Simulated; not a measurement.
# Ca4C6Li2H2, a composed functional: a self-consistent calculation at fixed positions

Program: an electronic-structure code (development build), plane waves with its own PAW datasets. The cell is strained, with displaced atoms. It was generated, and needn't be a real material.

## Input

Lengths are in Å, energies in eV and positions fractional. Keys for the starting density, mixing and convergence are left out.

```yaml
crystal:
  lattice:
    - [6.982372, 0.128054, 0.281387]
    - [0.128054, 7.042693, 0.014699]
    - [0.154714, 0.008082, 3.731437]
  atoms:
    - { symbol: Ca, position: [0.172507, 0.670742, 0.557845] }
    - { symbol: Ca, position: [0.338614, 0.194205, 0.486534] }
    - { symbol: Ca, position: [0.823341, 0.331982, 0.48383] }
    - { symbol: Ca, position: [0.689595, 0.831135, 0.541436] }
    - { symbol: C, position: [0.623724, 0.131285, 0.007275] }
    - { symbol: C, position: [0.839987, 0.63512, 0.988964] }
    - { symbol: C, position: [0.342743, 0.868317, 0.018392] }
    - { symbol: C, position: [0.11923, 0.373941, 0.955669] }
    - { symbol: C, position: [0.989352, 0.497541, 0.997831] }
    - { symbol: C, position: [0.500743, 0.997995, 0.989281] }
    - { symbol: Li, position: [0.001731, 0.005552, 0.00502] }
    - { symbol: Li, position: [0.49636, 0.489999, 0.99428] }
    - { symbol: H, position: [0.016552, 0.994894, 0.506523] }
    - { symbol: H, position: [0.486676, 0.500808, 0.503195] }
kpoints:
  mp_grid: { grid: [3, 3, 5], shift: [0.5, 0.5, 0.0] }
magnetization:
  spin_polarized: false
scf:
  occupations: { method: gaussian, width: 0.2164 }
  lower_state_search: "off"
hamiltonian:
  pseudopotentials: { kind: paw }
  xc: { exchange: { rpw86: 0.56, b88: 0.44 }, correlation: pbe }
basis:
  ecutwfc: 420
```

## Result

- Free energy: -9283.3992 eV per cell, -663.0999 eV per atom (its zero depends on the PAW datasets)
- Energy extrapolated to zero smearing: -9283.3992 eV per cell
- Valence electrons: 72
- k-points at the start of the run: 23
- Spin: not polarised

Electrons near each atom are the smooth valence density's integral over a sphere (radii in Å: Ca 1.40, C 1.06, Li 1.40, H 0.66). The spheres may overlap, only waves up to 11 Å⁻¹ are summed, and the values aren't ionic charges.

| Atom | Electrons |
|---|---|
| Ca 1 | 8.56 |
| Ca 2 | 8.54 |
| Ca 3 | 8.53 |
| Ca 4 | 8.58 |
| C 5 | 4.19 |
| C 6 | 4.02 |
| C 7 | 3.85 |
| C 8 | 4.37 |
| C 9 | 4.83 |
| C 10 | 4.57 |
| Li 11 | 2.74 |
| Li 12 | 2.76 |
| H 13 | 0.66 |
| H 14 | 0.67 |

Long-wave Fourier components of the smooth valence density, as its integral over the cell times exp(-iG·r), in electrons:

| h k l | d, Å | Re | Im |
|---|---|---|---|
| 0 1 0 | 7.039 | -1.20 | -0.52 |
| 1 0 0 | 6.961 | 0.10 | 0.90 |
| 1 1 0 | 5.042 | -12.4 | 1.82 |
| 1 -1 0 | 4.862 | -11.4 | -1.23 |
| 0 0 1 | 3.722 | -5.96 | 3.74 |
| 0 2 0 | 3.520 | -4.95 | 1.76 |
| 2 0 0 | 3.481 | -6.12 | 0.93 |
| 1 0 1 | 3.400 | 0.81 | 0.90 |
| 0 1 1 | 3.293 | -3.02 | -0.34 |
| 0 1 -1 | 3.288 | 4.49 | 1.82 |
| 1 2 0 | 3.188 | -8.00 | 1.58 |
| 1 0 -1 | 3.176 | -0.74 | -1.34 |
| 2 1 0 | 3.166 | 9.80 | -3.87 |
| 1 -2 0 | 3.096 | 9.40 | 0.03 |

This state isn't known to be the ground state.
